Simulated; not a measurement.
# Pd5I2Al, PBE: a self-consistent calculation at fixed positions

Program: an electronic-structure code (development build), plane waves with its own PAW datasets. The cell is strained, with displaced atoms. It was generated, and needn't be a real material.

## Input

Lengths are in Å, energies in eV and positions fractional. Keys for the starting density, mixing and convergence are left out.

```yaml
crystal:
  lattice:
    - [-0.002459, 4.095301, 0.014773]
    - [4.101706, -0.002459, 0.011689]
    - [2.021412, 2.010766, -9.957516]
  atoms:
    - { symbol: Pd, position: [0.001901, 0.991275, 0.007694] }
    - { symbol: I, position: [0.181141, 0.175152, 0.630663] }
    - { symbol: I, position: [0.807408, 0.818411, 0.368769] }
    - { symbol: Pd, position: [0.574702, 0.089762, 0.821859] }
    - { symbol: Pd, position: [0.076205, 0.597323, 0.829113] }
    - { symbol: Pd, position: [0.416191, 0.927089, 0.173588] }
    - { symbol: Pd, position: [0.909826, 0.413443, 0.178439] }
    - { symbol: Al, position: [0.495782, 0.517288, 0.99867] }
kpoints:
  mp_grid: { grid: [5, 5, 2], shift: [0.5, 0.5, 0.0] }
magnetization:
  spin_polarized: true
scf:
  occupations: { method: fermi_dirac }
hamiltonian:
  pseudopotentials: { kind: paw }
  xc: pbe
basis:
  ecutwfc: 420
```

## Result

- Free energy: -50430.7947 eV per cell, -6303.8493 eV per atom (its zero depends on the PAW datasets)
- Energy extrapolated to zero smearing: -50430.7237 eV per cell
- Valence electrons: 127
- k-points at the start of the run: 26
- Spin: collinear, with every site's spin moment under 0.01 μB

Electrons near each atom are the smooth valence density's integral over a sphere (radii in Å: Pd 1.40, I 1.40, Al 1.40). The spheres may overlap, only waves up to 11 Å⁻¹ are summed, and the values aren't ionic charges.

| Atom | Electrons |
|---|---|
| Pd 1 | 17.43 |
| I 2 | 15.07 |
| I 3 | 15.07 |
| Pd 4 | 17.29 |
| Pd 5 | 17.31 |
| Pd 6 | 17.34 |
| Pd 7 | 17.33 |
| Al 8 | 2.16 |

Long-wave Fourier components of the smooth valence density, as its integral over the cell times exp(-iG·r), in electrons:

| h k l | d, Å | Re | Im |
|---|---|---|---|
| 0 0 1 | 9.970 | 29.2 | -1.00 |
| 0 0 2 | 4.985 | -21.1 | -1.13 |
| 0 1 0 | 4.022 | 24.5 | 0.63 |
| 1 0 0 | 4.017 | 22.0 | 0.49 |
| 0 1 1 | 4.013 | 20.7 | 0.92 |
| 1 0 1 | 4.006 | 23.4 | -1.00 |
| 0 1 -1 | 3.499 | -8.04 | 1.08 |
| 1 0 -1 | 3.498 | -9.56 | -0.34 |
| 0 1 2 | 3.482 | -11.0 | -0.97 |
| 1 0 2 | 3.475 | -8.32 | -2.07 |
| 0 0 3 | 3.324 | -19.2 | -0.99 |
| 1 -1 0 | 2.900 | -13.9 | -3.99 |
| 1 1 1 | 2.896 | -14.0 | 1.57 |
| 0 1 -2 | 2.868 | 28.1 | 3.98 |

This state isn't known to be the ground state.
